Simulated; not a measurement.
# Lu2Pt3, PBE with spin-orbit coupling: a self-consistent calculation at fixed positions

Program: an electronic-structure code (development build), plane waves with its own PAW datasets. The cell is a crystal's, with a point defect. It was generated, and needn't be a real material.

## Input

Lengths are in Å, energies in eV and positions fractional. Keys for the starting density, mixing and convergence are left out.

```yaml
crystal:
  lattice:
    - [0.097522, 3.91737, 3.954147]
    - [3.891878, 0.071843, 3.979827]
    - [3.926954, 3.978126, 0.036766]
  atoms:
    - { symbol: Lu, position: [0.003122, 0.008, 0.994817] }
    - { symbol: Lu, position: [0.265548, 0.222805, 0.28501] }
    - { symbol: Pt, position: [0.634996, 0.618832, 0.637192] }
    - { symbol: Pt, position: [0.12629, 0.604411, 0.649881] }
    - { symbol: Pt, position: [0.633654, 0.613922, 0.12605] }
kpoints:
  mp_grid: { grid: [4, 4, 4], shift: [0.5, 0.0, 0.5] }
magnetization:
  noncollinear: true
  spin_orbit: true
scf:
  occupations: { method: fermi_dirac }
hamiltonian:
  pseudopotentials: { kind: paw_fr }
  xc: pbe
basis:
  ecutwfc: 420
```

## Result

- Free energy: -67175.5122 eV per cell, -13435.1024 eV per atom (its zero depends on the PAW datasets)
- Energy extrapolated to zero smearing: -67175.4551 eV per cell
- Valence electrons: 104
- k-points at the start of the run: 32
- Spin: spinor wavefunctions, with every site's spin moment under 0.01 μB

Electrons near each atom are the smooth valence density's integral over a sphere (radii in Å: Lu 1.40, Pt 1.40). The spheres may overlap, only waves up to 11 Å⁻¹ are summed, and the values aren't ionic charges.

| Atom | Electrons |
|---|---|
| Lu 1 | 22.73 |
| Lu 2 | 22.72 |
| Pt 3 | 16.86 |
| Pt 4 | 16.86 |
| Pt 5 | 16.87 |

Long-wave Fourier components of the smooth valence density, as its integral over the cell times exp(-iG·r), in electrons:

| h k l | d, Å | Re | Im |
|---|---|---|---|
| 1 1 1 | 4.591 | 14.2 | 8.66 |
| 0 0 1 | 4.534 | 8.34 | -7.12 |
| 0 1 0 | 4.478 | -8.48 | 6.41 |
| 1 0 0 | 4.439 | 9.49 | -9.62 |
| 1 1 0 | 3.948 | -1.73 | -16.1 |
| 1 0 1 | 3.910 | 2.12 | 19.4 |
| 0 1 1 | 3.859 | -1.64 | -12.4 |
| 1 1 2 | 2.795 | 21.6 | -6.15 |
| 1 2 1 | 2.782 | 42.5 | 1.33 |
| 2 1 1 | 2.782 | 22.4 | -3.30 |
| 0 1 -1 | 2.775 | 40.8 | 8.06 |
| 1 0 -1 | 2.738 | 22.5 | 0.26 |
| 1 -1 0 | 2.701 | 41.0 | -4.61 |
| 2 2 1 | 2.393 | 19.2 | -22.6 |

This state isn't known to be the ground state.
